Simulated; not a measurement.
# ISbCl2, r2SCAN: a self-consistent calculation at fixed positions

Program: an electronic-structure code (development build), plane waves with its own PAW datasets. The cell is disordered. It was generated, and needn't be a real material.

## Input

Lengths are in Å, energies in eV and positions fractional. Keys for the starting density, mixing and convergence are left out.

```yaml
crystal:
  lattice:
    - [4.660415, 0.800929, -0.550729]
    - [-0.346446, 5.110535, 0.142989]
    - [0.050144, -0.336734, 5.575538]
  atoms:
    - { symbol: I, position: [0.050562, 0.241692, 0.450023] }
    - { symbol: Sb, position: [0.086005, 0.722937, 0.017084] }
    - { symbol: Cl, position: [0.491364, 0.183166, 0.941511] }
    - { symbol: Cl, position: [0.645201, 0.781464, 0.525597] }
kpoints:
  mp_grid: { grid: [4, 4, 3], shift: [0.5, 0.0, 0.5] }
magnetization:
  spin_polarized: false
scf:
  occupations: { method: fermi_dirac, width: 0.0152 }
  lower_state_search: "off"
hamiltonian:
  pseudopotentials: { kind: paw }
  xc: r2scan
basis:
  ecutwfc: 500
```

## Result

- Free energy: -16193.3009 eV per cell, -4048.3252 eV per atom (its zero depends on the PAW datasets)
- Energy extrapolated to zero smearing: -16193.2996 eV per cell
- Valence electrons: 46
- k-points at the start of the run: 24
- Spin: not polarised

Electrons near each atom are the smooth valence density's integral over a sphere (radii in Å: I 1.40, Sb 1.40, Cl 1.28). The spheres may overlap, only waves up to 11 Å⁻¹ are summed, and the values aren't ionic charges.

| Atom | Electrons |
|---|---|
| I 1 | 14.89 |
| Sb 2 | 12.48 |
| Cl 3 | 6.07 |
| Cl 4 | 6.06 |

Long-wave Fourier components of the smooth valence density, as its integral over the cell times exp(-iG·r), in electrons:

| h k l | d, Å | Re | Im |
|---|---|---|---|
| 0 0 1 | 5.546 | -1.87 | -2.78 |
| 0 1 0 | 5.098 | 2.08 | -1.91 |
| 1 0 0 | 4.707 | 13.8 | -6.09 |
| 1 0 -1 | 3.810 | -1.33 | 1.09 |
| 0 1 -1 | 3.795 | 0.47 | 12.2 |
| 0 1 1 | 3.714 | -3.27 | 13.6 |
| 1 1 0 | 3.635 | -5.39 | 0.06 |
| 1 0 1 | 3.402 | -5.26 | -11.1 |
| 1 -1 0 | 3.305 | -0.97 | 2.29 |
| 1 1 -1 | 3.196 | 10.8 | 23.6 |
| 1 -1 -1 | 2.925 | -15.1 | -20.0 |
| 1 1 1 | 2.905 | 4.11 | 20.5 |
| 0 0 2 | 2.773 | 20.7 | 4.82 |
| 1 -1 1 | 2.760 | -8.84 | -19.9 |

This state isn't known to be the ground state.
